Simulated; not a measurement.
# P2Eu2Cl2, PBE: a self-consistent calculation at fixed positions

Program: an electronic-structure code (development build), plane waves with its own PAW datasets. The cell is a known structure type with other elements put in, at an estimated volume. It was generated, and needn't be a real material.

## Input

Lengths are in Å, energies in eV and positions fractional. Keys for the starting density, mixing and convergence are left out.

```yaml
crystal:
  lattice:
    - [4.200108, 0.0, 0.0]
    - [0.0, 4.200108, 0.0]
    - [0.0, 0.0, 7.092701]
  atoms:
    - { symbol: P, position: [0.0, 0.0, 0.0] }
    - { symbol: P, position: [0.5, 0.5, 0.0] }
    - { symbol: Eu, position: [0.0, 0.5, 0.17] }
    - { symbol: Eu, position: [0.5, 0.0, 0.83] }
    - { symbol: Cl, position: [0.0, 0.5, 0.63] }
    - { symbol: Cl, position: [0.5, 0.0, 0.37] }
kpoints:
  mp_grid: { grid: [4, 4, 3], shift: [0.0, 0.0, 0.5] }
magnetization:
  spin_polarized: false
scf:
  occupations: { method: gaussian, width: 0.0166 }
  lower_state_search: "off"
hamiltonian:
  pseudopotentials: { kind: paw }
  xc: pbe
basis:
  ecutwfc: 420
```

## Result

- Free energy: -21194.5528 eV per cell, -3532.4255 eV per atom (its zero depends on the PAW datasets)
- Energy extrapolated to zero smearing: -21194.5462 eV per cell
- Valence electrons: 58
- k-points at the start of the run: 12
- Spin: not polarised

Electrons near each atom are the smooth valence density's integral over a sphere (radii in Å: P 1.39, Eu 1.40, Cl 1.28). The spheres may overlap, only waves up to 11 Å⁻¹ are summed, and the values aren't ionic charges.

| Atom | Electrons |
|---|---|
| P 1 | 5.12 |
| P 2 | 5.12 |
| Eu 3 | 15.25 |
| Eu 4 | 15.25 |
| Cl 5 | 6.16 |
| Cl 6 | 6.16 |

Long-wave Fourier components of the smooth valence density, as its integral over the cell times exp(-iG·r), in electrons:

| h k l | d, Å | Re | Im |
|---|---|---|---|
| 0 0 1 | 7.093 | 14.4 | 0.00 |
| 0 1 1 | 3.614 | 0.00 | 13.0 |
| 0 1 -1 | 3.614 | 0.00 | -13.0 |
| 1 0 1 | 3.614 | 0.00 | -13.0 |
| 1 0 -1 | 3.614 | 0.00 | 13.0 |
| 0 0 2 | 3.546 | -7.04 | 0.00 |
| 1 1 0 | 2.970 | -22.3 | 0.00 |
| 1 -1 0 | 2.970 | -22.3 | 0.00 |
| 1 1 1 | 2.740 | -1.40 | 0.00 |
| 1 1 -1 | 2.740 | -1.40 | 0.00 |
| 1 -1 1 | 2.740 | -1.40 | 0.00 |
| 1 -1 -1 | 2.740 | -1.40 | 0.00 |
| 0 1 2 | 2.710 | 0.00 | 20.9 |
| 0 1 -2 | 2.710 | 0.00 | -20.9 |

A later search on this cell and these settings reached a state 1.3 meV per atom lower, so the state above isn't the ground state.
